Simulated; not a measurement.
# As2Ag2, PBEsol: a self-consistent calculation at fixed positions

Program: an electronic-structure code (development build), plane waves with its own PAW datasets. The cell is a known structure type with other elements put in, at an estimated volume. It was generated, and needn't be a real material.

## Input

Lengths are in Å, energies in eV and positions fractional. Keys for the starting density, mixing and convergence are left out.

```yaml
crystal:
  lattice:
    - [3.187345, 0.0, 0.0]
    - [-1.593672, 2.760336, 0.0]
    - [-1.593672, 0.920112, 9.599516]
  atoms:
    - { symbol: As, position: [0.37457, 0.62543, 0.12371] }
    - { symbol: As, position: [0.62543, 0.37457, 0.87629] }
    - { symbol: Ag, position: [0.8782, 0.1218, 0.6346] }
    - { symbol: Ag, position: [0.1218, 0.8782, 0.3654] }
kpoints:
  mp_grid: { grid: [7, 7, 2], shift: [0.5, 0.5, 0.5] }
magnetization:
  spin_polarized: false
scf:
  occupations: { method: fermi_dirac, width: 0.1147 }
  lower_state_search: "off"
hamiltonian:
  pseudopotentials: { kind: paw }
  xc: pbesol
basis:
  ecutwfc: 420
```

## Result

- Free energy: -24668.9483 eV per cell, -6167.2371 eV per atom (its zero depends on the PAW datasets)
- Energy extrapolated to zero smearing: -24668.9082 eV per cell
- Valence electrons: 68
- k-points at the start of the run: 28
- Spin: not polarised

Electrons near each atom are the smooth valence density's integral over a sphere (radii in Å: As 1.40, Ag 1.40). The spheres may overlap, only waves up to 11 Å⁻¹ are summed, and the values aren't ionic charges.

| Atom | Electrons |
|---|---|
| As 1 | 13.69 |
| As 2 | 13.69 |
| Ag 3 | 17.88 |
| Ag 4 | 17.88 |

Long-wave Fourier components of the smooth valence density, as its integral over the cell times exp(-iG·r), in electrons:

| h k l | d, Å | Re | Im |
|---|---|---|---|
| 0 0 1 | 9.600 | -3.73 | 0.00 |
| 0 0 2 | 4.800 | -3.42 | 0.00 |
| 0 0 3 | 3.200 | 7.38 | 0.00 |
| 0 1 0 | 2.748 | 3.76 | 0.00 |
| 1 0 0 | 2.748 | 3.76 | 0.00 |
| 1 -1 -1 | 2.748 | 3.76 | 0.00 |
| 0 1 1 | 2.711 | 0.84 | 0.00 |
| 1 0 -1 | 2.711 | 0.84 | 0.00 |
| 1 -1 0 | 2.711 | 0.85 | 0.00 |
| 0 1 -1 | 2.577 | -40.0 | 0.00 |
| 1 0 1 | 2.577 | -40.0 | 0.00 |
| 1 -1 -2 | 2.577 | -40.0 | 0.00 |
| 0 1 2 | 2.489 | -4.58 | 0.00 |
| 1 0 -2 | 2.489 | -4.58 | 0.00 |

This state isn't known to be the ground state.
